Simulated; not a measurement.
# LiBO4SiCu2Al4, a composed functional: a self-consistent calculation at fixed positions

Program: an electronic-structure code (development build), plane waves with its own PAW datasets. The cell is a stack of two films. It was generated, and needn't be a real material.

## Input

Lengths are in Å, energies in eV and positions fractional. Keys for the starting density, mixing and convergence are left out.

```yaml
crystal:
  lattice:
    - [4.677077, 0.03647, 0.00949]
    - [2.277368, -4.141735, 0.009155]
    - [0.017568, -0.009311, 8.619631]
  atoms:
    - { symbol: Li, position: [0.144991, 0.71133, 0.062489] }
    - { symbol: B, position: [0.158407, 0.66017, 0.384393] }
    - { symbol: O, position: [0.971358, 0.385117, 0.007153] }
    - { symbol: O, position: [0.102002, 0.264351, 0.260209] }
    - { symbol: O, position: [0.516694, 0.705298, 0.206386] }
    - { symbol: O, position: [0.805941, 0.056241, 0.136025] }
    - { symbol: Si, position: [0.469205, 0.996746, 0.265831] }
    - { symbol: Cu, position: [0.787564, 0.864149, 0.758902] }
    - { symbol: Cu, position: [0.761381, 0.329544, 0.781081] }
    - { symbol: Al, position: [0.261275, 0.345983, 0.66984] }
    - { symbol: Al, position: [0.007644, 0.9688, 0.510704] }
    - { symbol: Al, position: [0.278425, 0.86838, 0.885946] }
    - { symbol: Al, position: [0.612834, 0.658546, 0.500396] }
kpoints:
  mp_grid: { grid: [5, 4, 2], shift: [0.5, 0.5, 0.5] }
magnetization:
  spin_polarized: false
scf:
  occupations: { method: cold, width: 0.2495 }
  lower_state_search: "off"
hamiltonian:
  pseudopotentials: { kind: paw }
  xc: { exchange: pbe, correlation: pbe }
basis:
  ecutwfc: 420
```

## Result

- Free energy: -18653.2122 eV per cell, -1434.8625 eV per atom (its zero depends on the PAW datasets)
- Energy extrapolated to zero smearing: -18653.2159 eV per cell
- Valence electrons: 84
- k-points at the start of the run: 20
- Spin: not polarised

Electrons near each atom are the smooth valence density's integral over a sphere (radii in Å: Li 1.40, B 1.15, O 0.95, Si 1.40, Cu 1.40, Al 1.40). The spheres may overlap, only waves up to 11 Å⁻¹ are summed, and the values aren't ionic charges.

| Atom | Electrons |
|---|---|
| Li 1 | 3.73 |
| B 2 | 2.58 |
| O 3 | 5.33 |
| O 4 | 5.65 |
| O 5 | 5.92 |
| O 6 | 5.46 |
| Si 7 | 6.80 |
| Cu 8 | 18.91 |
| Cu 9 | 18.86 |
| Al 10 | 2.13 |
| Al 11 | 2.71 |
| Al 12 | 2.02 |
| Al 13 | 2.14 |

Long-wave Fourier components of the smooth valence density, as its integral over the cell times exp(-iG·r), in electrons:

| h k l | d, Å | Re | Im |
|---|---|---|---|
| 0 0 1 | 8.620 | 11.4 | 17.8 |
| 0 0 2 | 4.310 | -34.9 | 1.00 |
| 0 1 0 | 4.159 | 3.09 | -2.31 |
| 1 0 0 | 4.116 | 11.4 | 30.1 |
| 1 1 0 | 4.037 | 3.10 | -2.55 |
| 0 1 1 | 3.749 | 0.40 | -3.81 |
| 0 1 -1 | 3.743 | -3.65 | -4.86 |
| 1 0 1 | 3.718 | -24.9 | 11.6 |
| 1 0 -1 | 3.711 | 35.1 | 2.74 |
| 1 1 1 | 3.663 | -6.71 | 1.38 |
| 1 1 -1 | 3.650 | 11.2 | -7.36 |
| 0 1 2 | 2.996 | -2.37 | -3.24 |
| 0 1 -2 | 2.990 | -10.7 | 5.53 |
| 1 0 2 | 2.980 | 0.10 | -24.3 |

This state isn't known to be the ground state.
